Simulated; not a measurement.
# CaSn2O6, PBE with spin-orbit coupling: a self-consistent calculation at fixed positions

Program: an electronic-structure code (development build), plane waves with its own PAW datasets. The cell is a known structure type with other elements put in, then strained and with its atoms displaced. It was generated, and needn't be a real material.

## Input

Lengths are in Å, energies in eV and positions fractional. Keys for the starting density, mixing and convergence are left out.

```yaml
crystal:
  lattice:
    - [5.157065, -0.040333, -0.034109]
    - [-2.613462, 4.613506, -0.03774]
    - [-0.032688, -0.060634, 5.078144]
  atoms:
    - { symbol: Ca, position: [0.995181, 0.018262, 0.017558] }
    - { symbol: Sn, position: [0.334161, 0.677161, 0.515188] }
    - { symbol: Sn, position: [0.648179, 0.345237, 0.500199] }
    - { symbol: O, position: [0.393538, 0.988461, 0.310474] }
    - { symbol: O, position: [0.006329, 0.396038, 0.307279] }
    - { symbol: O, position: [0.637348, 0.646903, 0.287217] }
    - { symbol: O, position: [0.988761, 0.627768, 0.676662] }
    - { symbol: O, position: [0.617555, 0.006936, 0.688444] }
    - { symbol: O, position: [0.338768, 0.367187, 0.717489] }
kpoints:
  mp_grid: { grid: [4, 4, 4], shift: [0.0, 0.0, 0.0] }
magnetization:
  noncollinear: true
  spin_orbit: true
scf:
  occupations: { method: gaussian, width: 0.0896 }
hamiltonian:
  pseudopotentials: { kind: paw_fr }
  xc: pbe
basis:
  ecutwfc: 420
```

## Result

- Free energy: -17268.7211 eV per cell, -1918.7468 eV per atom (its zero depends on the PAW datasets)
- Energy extrapolated to zero smearing: -17268.6927 eV per cell
- Valence electrons: 74
- k-points at the start of the run: 36
- Spin: spinor wavefunctions, with every site's spin moment under 0.01 μB

Electrons near each atom are the smooth valence density's integral over a sphere (radii in Å: Ca 1.40, Sn 1.40, O 0.95). The spheres may overlap, only waves up to 11 Å⁻¹ are summed, and the values aren't ionic charges.

| Atom | Electrons |
|---|---|
| Ca 1 | 8.36 |
| Sn 2 | 14.08 |
| Sn 3 | 13.61 |
| O 4 | 5.81 |
| O 5 | 5.75 |
| O 6 | 5.71 |
| O 7 | 5.85 |
| O 8 | 5.80 |
| O 9 | 5.73 |

Long-wave Fourier components of the smooth valence density, as its integral over the cell times exp(-iG·r), in electrons:

| h k l | d, Å | Re | Im |
|---|---|---|---|
| 0 0 1 | 5.077 | -25.2 | 0.02 |
| 0 1 0 | 4.592 | -7.45 | 0.98 |
| 1 -1 0 | 4.527 | -7.42 | 0.93 |
| 1 0 0 | 4.466 | -7.97 | -0.45 |
| 0 1 -1 | 3.447 | 14.5 | -1.20 |
| 1 0 -1 | 3.393 | 13.9 | 1.00 |
| 1 -1 1 | 3.379 | 16.9 | 1.87 |
| 1 -1 -1 | 3.378 | 17.5 | 2.24 |
| 0 1 1 | 3.365 | 16.5 | -2.83 |
| 1 0 1 | 3.315 | 17.7 | -0.06 |
| 1 -2 0 | 2.651 | 7.14 | 3.75 |
| 1 1 0 | 2.614 | 5.03 | -0.16 |
| 2 -1 0 | 2.578 | 10.8 | 1.81 |
| 0 0 2 | 2.538 | 0.26 | -2.80 |

A later search on this cell and these settings reached a state 21 meV per atom lower, so the state above isn't the ground state.
